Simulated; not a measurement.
# Ge3Zn3Li3, PBE: a self-consistent calculation at fixed positions

Program: an electronic-structure code (development build), plane waves with its own PAW datasets. The cell is strained, with displaced atoms. It was generated, and needn't be a real material.

## Input

Lengths are in Å, energies in eV and positions fractional. Keys for the starting density, mixing and convergence are left out.

```yaml
crystal:
  lattice:
    - [2.152144, 3.733704, 0.005136]
    - [-2.139167, 3.726212, -0.007324]
    - [0.027281, -0.002765, 9.448716]
  atoms:
    - { symbol: Ge, position: [0.9984, 0.99376, 0.99371] }
    - { symbol: Zn, position: [0.974837, 0.028654, 0.310871] }
    - { symbol: Zn, position: [0.959745, 0.014201, 0.71813] }
    - { symbol: Li, position: [0.363087, 0.317613, 0.496842] }
    - { symbol: Zn, position: [0.645864, 0.666351, 0.985856] }
    - { symbol: Li, position: [0.362304, 0.333535, 0.166485] }
    - { symbol: Li, position: [0.358284, 0.334891, 0.841004] }
    - { symbol: Ge, position: [0.680705, 0.66026, 0.370723] }
    - { symbol: Ge, position: [0.678568, 0.657042, 0.641784] }
kpoints:
  mp_grid: { grid: [5, 5, 2], shift: [0.0, 0.0, 0.0] }
magnetization:
  spin_polarized: false
scf:
  occupations: { method: fermi_dirac }
  lower_state_search: "off"
hamiltonian:
  pseudopotentials: { kind: paw }
  xc: pbe
basis:
  ecutwfc: 420
```

## Result

- Free energy: -23458.0914 eV per cell, -2606.4546 eV per atom (its zero depends on the PAW datasets)
- Energy extrapolated to zero smearing: -23458.0744 eV per cell
- Valence electrons: 87
- k-points at the start of the run: 26
- Spin: not polarised

Electrons near each atom are the smooth valence density's integral over a sphere (radii in Å: Ge 1.40, Zn 1.40, Li 1.40). The spheres may overlap, only waves up to 11 Å⁻¹ are summed, and the values aren't ionic charges.

| Atom | Electrons |
|---|---|
| Ge 1 | 13.09 |
| Zn 2 | 11.26 |
| Zn 3 | 11.33 |
| Li 4 | 2.68 |
| Zn 5 | 11.33 |
| Li 6 | 2.61 |
| Li 7 | 2.74 |
| Ge 8 | 13.04 |
| Ge 9 | 12.97 |

Long-wave Fourier components of the smooth valence density, as the integral over the cell of the density times exp(-iG·r), in electrons:

| h k l | d, Å | Re | Im |
|---|---|---|---|
| 0 0 1 | 9.449 | 0.73 | 2.72 |
| 0 0 2 | 4.724 | 2.17 | 6.27 |
| 1 1 0 | 3.730 | 12.2 | -19.4 |
| 1 0 0 | 3.725 | 10.2 | 26.2 |
| 0 1 0 | 3.714 | 10.0 | 18.7 |
| 1 0 1 | 3.471 | 3.76 | -6.26 |
| 1 1 -1 | 3.470 | 9.52 | 3.38 |
| 1 1 1 | 3.469 | 9.04 | 4.23 |
| 0 1 -1 | 3.463 | 9.93 | -2.76 |
| 1 0 -1 | 3.460 | 7.76 | -6.23 |
| 0 1 1 | 3.450 | 6.19 | -2.36 |
| 0 0 3 | 3.150 | 41.9 | -1.94 |
| 1 0 2 | 2.932 | -9.17 | 3.70 |
| 1 1 -2 | 2.928 | -7.87 | -8.29 |

This state isn't known to be the ground state.
